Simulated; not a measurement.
# ErSnNi3Co, PBE: a self-consistent calculation at fixed positions

Program: an electronic-structure code (development build), plane waves with its own PAW datasets. The cell is a crystal's, with a point defect. It was generated, and needn't be a real material.

## Input

Lengths are in Å, energies in eV and positions fractional. Keys for the starting density, mixing and convergence are left out.

```yaml
crystal:
  lattice:
    - [-0.006297, 3.449376, 3.420637]
    - [3.374705, 0.032195, 3.382145]
    - [3.409487, 3.445666, -0.002588]
  atoms:
    - { symbol: Er, position: [0.695139, 0.768219, 0.798082] }
    - { symbol: Sn, position: [0.006894, 0.900122, 0.08508] }
    - { symbol: Ni, position: [0.358289, 0.421161, 0.378173] }
    - { symbol: Ni, position: [0.851573, 0.358641, 0.45755] }
    - { symbol: Co, position: [0.415365, 0.313321, 0.874156] }
    - { symbol: Ni, position: [0.369667, 0.863611, 0.383838] }
kpoints:
  mp_grid: { grid: [5, 5, 5], shift: [0.5, 0.5, 0.0] }
magnetization:
  spin_polarized: false
scf:
  occupations: { method: fermi_dirac }
  lower_state_search: "off"
hamiltonian:
  pseudopotentials: { kind: paw }
  xc: pbe
basis:
  ecutwfc: 420
```

## Result

- Free energy: -40754.7486 eV per cell, -6792.4581 eV per atom (its zero depends on the PAW datasets)
- Energy extrapolated to zero smearing: -40754.4140 eV per cell
- Valence electrons: 107
- k-points at the start of the run: 63
- Spin: not polarised

Electrons near each atom are the smooth valence density's integral over a sphere (radii in Å: Er 1.40, Sn 1.40, Ni 1.38, Co 1.39). The spheres may overlap, only waves up to 11 Å⁻¹ are summed, and the values aren't ionic charges.

| Atom | Electrons |
|---|---|
| Er 1 | 20.56 |
| Sn 2 | 12.57 |
| Ni 3 | 18.30 |
| Ni 4 | 18.23 |
| Co 5 | 17.32 |
| Ni 6 | 18.23 |

Long-wave Fourier components of the smooth valence density, as its integral over the cell times exp(-iG·r), in electrons:

| h k l | d, Å | Re | Im |
|---|---|---|---|
| 1 0 0 | 3.956 | -19.0 | -2.37 |
| 0 0 1 | 3.950 | -13.4 | -3.45 |
| 1 1 1 | 3.946 | -13.1 | 2.79 |
| 0 1 0 | 3.897 | -8.53 | 2.06 |
| 1 0 1 | 3.431 | -17.7 | -3.29 |
| 1 1 0 | 3.402 | -1.85 | 0.54 |
| 0 1 1 | 3.395 | 10.2 | 7.33 |
| 2 1 1 | 2.429 | 17.6 | 5.76 |
| 1 1 2 | 2.424 | 15.1 | -15.1 |
| 1 0 -1 | 2.418 | 19.4 | 8.49 |
| 0 1 -1 | 2.403 | 13.8 | 6.39 |
| 1 -1 0 | 2.403 | 12.0 | -0.66 |
| 1 2 1 | 2.389 | 15.9 | 9.61 |
| 2 1 2 | 2.074 | 24.4 | 14.5 |

This state isn't known to be the ground state.
